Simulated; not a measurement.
# PdRb2Cl5, r2SCAN: a self-consistent calculation at fixed positions

Program: an electronic-structure code (development build), plane waves with its own PAW datasets. The cell is a crystal's, with a point defect. It was generated, and needn't be a real material.

## Input

Lengths are in Å, energies in eV and positions fractional. Keys for the starting density, mixing and convergence are left out.

```yaml
crystal:
  lattice:
    - [-0.111608, 5.117921, 5.064277]
    - [4.994421, -0.097655, 5.050323]
    - [4.894709, 5.004255, 0.002058]
  atoms:
    - { symbol: Pd, position: [0.05652, 0.989676, 0.045154] }
    - { symbol: Rb, position: [0.256782, 0.267199, 0.213797] }
    - { symbol: Rb, position: [0.773664, 0.752041, 0.796847] }
    - { symbol: Cl, position: [0.735687, 0.249876, 0.244305] }
    - { symbol: Cl, position: [0.182383, 0.734752, 0.834139] }
    - { symbol: Cl, position: [0.813875, 0.245291, 0.722377] }
    - { symbol: Cl, position: [0.218792, 0.23926, 0.759323] }
    - { symbol: Cl, position: [0.818283, 0.73698, 0.215005] }
kpoints:
  mp_grid: { grid: [3, 3, 3], shift: [0.0, 0.5, 0.0] }
magnetization:
  spin_polarized: false
scf:
  occupations: { method: fermi_dirac, width: 0.1332 }
  lower_state_search: "off"
hamiltonian:
  pseudopotentials: { kind: paw }
  xc: r2scan
total_charge: 2
basis:
  ecutwfc: 500
```

## Result

- Free energy: -18971.2248 eV per cell, -2371.4031 eV per atom (its zero depends on the PAW datasets)
- Energy extrapolated to zero smearing: -18970.9403 eV per cell
- Valence electrons: 69
- k-points at the start of the run: 14
- Spin: not polarised

Electrons near each atom are the smooth valence density's integral over a sphere (radii in Å: Pd 1.40, Rb 1.40, Cl 1.28). The spheres may overlap, only waves up to 11 Å⁻¹ are summed, and the values aren't ionic charges.

| Atom | Electrons |
|---|---|
| Pd 1 | 17.03 |
| Rb 2 | 7.42 |
| Rb 3 | 7.43 |
| Cl 4 | 5.99 |
| Cl 5 | 6.00 |
| Cl 6 | 5.88 |
| Cl 7 | 6.12 |
| Cl 8 | 5.97 |

Long-wave Fourier components of the smooth valence density, as its integral over the cell times exp(-iG·r), in electrons:

| h k l | d, Å | Re | Im |
|---|---|---|---|
| 1 0 0 | 5.928 | 23.2 | 0.06 |
| 0 1 0 | 5.907 | 14.5 | -4.94 |
| 1 1 1 | 5.756 | 13.3 | -1.94 |
| 0 0 1 | 5.753 | 22.2 | 0.60 |
| 1 0 1 | 5.106 | 16.0 | -6.37 |
| 1 1 0 | 5.056 | 6.30 | -0.64 |
| 0 1 1 | 4.997 | 7.40 | 2.76 |
| 1 -1 0 | 3.649 | 17.9 | -7.12 |
| 2 1 1 | 3.599 | 14.1 | -7.48 |
| 0 1 -1 | 3.587 | 16.9 | 7.02 |
| 1 0 -1 | 3.558 | 12.1 | -5.99 |
| 1 2 1 | 3.550 | 8.29 | -11.3 |
| 1 1 2 | 3.499 | 13.1 | -8.99 |
| 2 0 1 | 3.110 | 4.89 | -12.5 |

This state isn't known to be the ground state.
